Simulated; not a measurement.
# Zn4, r2SCANh: a self-consistent calculation at fixed positions

Program: an electronic-structure code (development build), plane waves with its own PAW datasets. The cell is a known structure type with other elements put in, then strained and with its atoms displaced. It was generated, and needn't be a real material.

## Input

Lengths are in Å, energies in eV and positions fractional. Keys for the starting density, mixing and convergence are left out.

```yaml
crystal:
  lattice:
    - [3.556406, -0.006065, 0.001122]
    - [-1.783455, 3.089897, 0.000227]
    - [0.001797, 0.001457, 5.692073]
  atoms:
    - { symbol: Zn, position: [0.318117, 0.661955, 0.002778] }
    - { symbol: Zn, position: [0.669842, 0.356055, 0.50117] }
    - { symbol: Zn, position: [0.298991, 0.648403, 0.368151] }
    - { symbol: Zn, position: [0.71698, 0.370399, 0.887599] }
kpoints:
  mp_grid: { grid: [4, 4, 2], shift: [0, 0, 0] }
magnetization:
  spin_polarized: false
scf:
  occupations: { method: cold, width: 0.2599 }
hamiltonian:
  pseudopotentials: { kind: paw }
  xc: r2scanh
basis:
  ecutwfc: 500
```

## Result

The hybrid ran on the mesh above. Its free energy and density were then corrected to a 6×6×3 mesh, by adding the change that an r2SCAN run showed between the two meshes.

- Free energy: -13294.9799 eV per cell, -3323.7450 eV per atom (its zero depends on the PAW datasets)
- Valence electrons: 48
- k-points at the start of the run: 20
- Spin: not polarised

Electrons near each atom are the smooth valence density's integral over a sphere (radii in Å: Zn 1.40). The spheres may overlap, only waves up to 11 Å⁻¹ are summed, and the values aren't ionic charges.

| Atom | Electrons |
|---|---|
| Zn 1 | 12.08 |
| Zn 2 | 11.84 |
| Zn 3 | 11.96 |
| Zn 4 | 11.97 |

Long-wave Fourier components of the smooth valence density, as its integral over the cell times exp(-iG·r), in electrons:

| h k l | d, Å | Re | Im |
|---|---|---|---|
| 0 0 1 | 5.692 | 0.91 | -1.05 |
| 0 1 0 | 3.087 | -20.8 | 1.21 |
| 1 -1 0 | 3.086 | -18.0 | -0.86 |
| 1 0 0 | 3.077 | -12.0 | -0.08 |
| 0 0 2 | 2.846 | 16.9 | 15.8 |
| 0 1 1 | 2.714 | 8.42 | 4.29 |
| 1 -1 1 | 2.713 | 7.53 | 5.13 |
| 0 1 -1 | 2.713 | -8.84 | 4.30 |
| 1 -1 -1 | 2.713 | -10.8 | 4.07 |
| 1 0 1 | 2.708 | -9.86 | -2.41 |
| 1 0 -1 | 2.706 | 11.7 | -3.90 |
| 0 1 2 | 2.093 | -8.36 | -9.02 |
| 1 -1 2 | 2.092 | -6.39 | -9.31 |
| 1 -1 -2 | 2.092 | -6.67 | 5.48 |

This state isn't known to be the ground state.
